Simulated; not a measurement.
# NH2, r2SCAN: a self-consistent calculation at fixed positions

Program: an electronic-structure code (development build), plane waves with its own PAW datasets. The system is an isolated atom, molecule or cluster in a periodic box.

## Input

Lengths are in Å, energies in eV and positions fractional. Keys for the starting density, mixing and convergence are left out.

```yaml
crystal:
  lattice:
    - [10.919894, 0.0, 0.0]
    - [0.0, 11.084557, 0.0]
    - [0.0, 0.0, 10.425387]
  atoms:
    - { symbol: "N", position: [0.513920396, 0.479230475, 0.454171629], spin: 1.0 }
    - { symbol: H, position: [0.536514494, 0.447960032, 0.545828371], spin: 0.0 }
    - { symbol: H, position: [0.463485506, 0.552039968, 0.465905511], spin: 0.0 }
kpoints:
  mp_grid: { grid: [1, 1, 1], shift: [0.0, 0.0, 0.0] }
magnetization:
  spin_polarized: true
scf:
  occupations: { method: fermi_dirac }
hamiltonian:
  pseudopotentials: { kind: paw }
  xc: r2scan
basis:
  ecutwfc: 500
```

## Result

- Free energy: -415.1768 eV per cell, -138.3923 eV per atom (its zero depends on the PAW datasets)
- Energy extrapolated to zero smearing: -415.1768 eV per cell
- Valence electrons: 7
- k-points at the start of the run: 1
- Spin: collinear
- Total spin moment of the cell: about 1.0 μB

Electrons near each atom are the smooth valence density's integral over a sphere (radii in Å: N 1.02, H 0.66). The spheres may overlap, only waves up to 11 Å⁻¹ are summed, and the values aren't ionic charges. The spin moments are the program's own, from other spheres that don't overlap.

| Atom | Electrons | Spin moment, μB |
|---|---|---|
| N 1 | 4.99 | 0.23 |
| H 2 | 0.92 | -0.01 |
| H 3 | 1.03 | -0.01 |

Long-wave Fourier components of the smooth valence density, as its integral over the cell times exp(-iG·r), in electrons:

| h k l | d, Å | Re | Im |
|---|---|---|---|
| 0 1 0 | 11.085 | -6.64 | -0.71 |
| 1 0 0 | 10.920 | -6.70 | 0.47 |
| 0 0 1 | 10.425 | -6.44 | -1.47 |
| 1 1 0 | 7.779 | 6.53 | 0.23 |
| 1 -1 0 | 7.779 | 6.19 | -1.13 |
| 0 1 1 | 7.594 | 6.01 | 2.04 |
| 0 1 -1 | 7.594 | 6.22 | -0.76 |
| 1 0 1 | 7.541 | 6.24 | 0.98 |
| 1 0 -1 | 7.541 | 6.10 | -1.83 |
| 1 1 1 | 6.235 | -5.98 | -1.57 |
| 1 1 -1 | 6.235 | -6.05 | 1.16 |
| 1 -1 1 | 6.235 | -5.87 | -0.30 |
| 1 -1 -1 | 6.235 | -5.53 | 2.34 |
| 0 2 0 | 5.542 | 5.68 | 1.25 |

This state isn't known to be the ground state.
